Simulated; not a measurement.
# Tl3U, PBE: a self-consistent calculation at fixed positions

Program: an electronic-structure code (development build), plane waves with its own PAW datasets. The cell matches entry 1540128 of the Crystallography Open Database, at 1.046 times its volume per atom.

## Input

Lengths are in Å, energies in eV and positions fractional. Keys for the starting density, mixing and convergence are left out.

```yaml
crystal:
  lattice:
    - [4.745533, 0.0, 0.0]
    - [0.0, 4.745533, 0.0]
    - [0.0, 0.0, 4.745533]
  atoms:
    - { symbol: Tl, position: [0.0, 0.5, 0.5] }
    - { symbol: Tl, position: [0.5, 0.0, 0.5] }
    - { symbol: Tl, position: [0.5, 0.5, 0.0] }
    - { symbol: U, position: [0.0, 0.0, 0.0] }
kpoints:
  mp_grid: { grid: [4, 4, 4], shift: [0.0, 0.0, 0.0] }
magnetization:
  spin_polarized: false
scf:
  occupations: { method: gaussian, width: 0.1863 }
  lower_state_search: "off"
hamiltonian:
  pseudopotentials: { kind: paw }
  xc: pbe
basis:
  ecutwfc: 420
```

## Result

- Free energy: -48421.6602 eV per cell, -12105.4150 eV per atom (its zero depends on the PAW datasets)
- Energy extrapolated to zero smearing: -48421.5544 eV per cell
- Valence electrons: 53
- k-points at the start of the run: 10
- Spin: not polarised

Electrons near each atom are the smooth valence density's integral over a sphere (radii in Å: Tl 1.40, U 1.40). The spheres may overlap, only waves up to 11 Å⁻¹ are summed, and the values aren't ionic charges.

| Atom | Electrons |
|---|---|
| Tl 1 | 11.36 |
| Tl 2 | 11.36 |
| Tl 3 | 11.36 |
| U 4 | 10.79 |

Long-wave Fourier components of the smooth valence density, as the integral over the cell of the density times exp(-iG·r), in electrons:

| h k l | d, Å | Re | Im |
|---|---|---|---|
| 0 0 1 | 4.745 | -0.55 | 0.00 |
| 0 1 0 | 4.745 | -0.55 | 0.00 |
| 1 0 0 | 4.745 | -0.55 | 0.00 |
| 0 1 1 | 3.356 | -1.40 | 0.00 |
| 0 1 -1 | 3.356 | -1.40 | 0.00 |
| 1 0 1 | 3.356 | -1.40 | 0.00 |
| 1 0 -1 | 3.356 | -1.40 | 0.00 |
| 1 1 0 | 3.356 | -1.40 | 0.00 |
| 1 -1 0 | 3.356 | -1.40 | 0.00 |
| 1 1 1 | 2.740 | 23.2 | 0.00 |
| 1 1 -1 | 2.740 | 23.2 | 0.00 |
| 1 -1 1 | 2.740 | 23.2 | 0.00 |
| 1 -1 -1 | 2.740 | 23.2 | 0.00 |
| 0 0 2 | 2.373 | 18.7 | 0.00 |

This state isn't known to be the ground state.
